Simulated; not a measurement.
# Sc2Si2Au2, r2SCAN: a self-consistent calculation at fixed positions

Program: an electronic-structure code (development build), plane waves with its own PAW datasets. The cell is a known structure type with other elements put in, then strained and with its atoms displaced. It was generated, and needn't be a real material.

## Input

Lengths are in Å, energies in eV and positions fractional. Keys for the starting density, mixing and convergence are left out.

```yaml
crystal:
  lattice:
    - [2.206653, 3.719344, -0.093247]
    - [-2.094003, 3.654306, -0.048677]
    - [-0.070823, -0.130203, 6.852156]
  atoms:
    - { symbol: Sc, position: [0.960876, 0.962701, 0.986936] }
    - { symbol: Sc, position: [0.919428, 0.001683, 0.50605] }
    - { symbol: Si, position: [0.368787, 0.334918, 0.319187] }
    - { symbol: Si, position: [0.653396, 0.686412, 0.794846] }
    - { symbol: Au, position: [0.337173, 0.38545, 0.688411] }
    - { symbol: Au, position: [0.619675, 0.658485, 0.190721] }
kpoints:
  mp_grid: { grid: [5, 5, 3], shift: [0.5, 0.0, 0.0] }
magnetization:
  spin_polarized: false
scf:
  occupations: { method: fermi_dirac }
  lower_state_search: "off"
hamiltonian:
  pseudopotentials: { kind: paw }
  xc: r2scan
basis:
  ecutwfc: 500
```

## Result

- Free energy: -31889.5495 eV per cell, -5314.9249 eV per atom (its zero depends on the PAW datasets)
- Energy extrapolated to zero smearing: -31889.5349 eV per cell
- Valence electrons: 68
- k-points at the start of the run: 38
- Spin: not polarised

Electrons near each atom are the smooth valence density's integral over a sphere (radii in Å: Sc 1.40, Si 1.40, Au 1.40). The spheres may overlap, only waves up to 11 Å⁻¹ are summed, and the values aren't ionic charges.

| Atom | Electrons |
|---|---|
| Sc 1 | 9.57 |
| Sc 2 | 9.74 |
| Si 3 | 3.65 |
| Si 4 | 3.58 |
| Au 5 | 18.24 |
| Au 6 | 18.12 |

Long-wave Fourier components of the smooth valence density, as the integral over the cell of the density times exp(-iG·r), in electrons:

| h k l | d, Å | Re | Im |
|---|---|---|---|
| 0 0 1 | 6.847 | -0.71 | 1.19 |
| 1 0 0 | 3.762 | -5.86 | 3.30 |
| 1 1 0 | 3.684 | 6.80 | 7.21 |
| 0 1 0 | 3.666 | -4.75 | 4.23 |
| 0 0 2 | 3.424 | -7.22 | -15.3 |
| 1 0 -1 | 3.349 | -16.0 | 2.98 |
| 1 1 -1 | 3.296 | 21.2 | -10.7 |
| 1 0 1 | 3.247 | 15.6 | 9.59 |
| 0 1 -1 | 3.234 | -14.0 | 10.9 |
| 0 1 1 | 3.229 | 16.0 | 7.95 |
| 1 1 1 | 3.194 | -21.0 | -9.60 |
| 1 0 -2 | 2.579 | 21.0 | -3.66 |
| 1 1 -2 | 2.556 | 12.5 | 2.94 |
| 0 1 -2 | 2.504 | 18.8 | -9.19 |

This state isn't known to be the ground state.
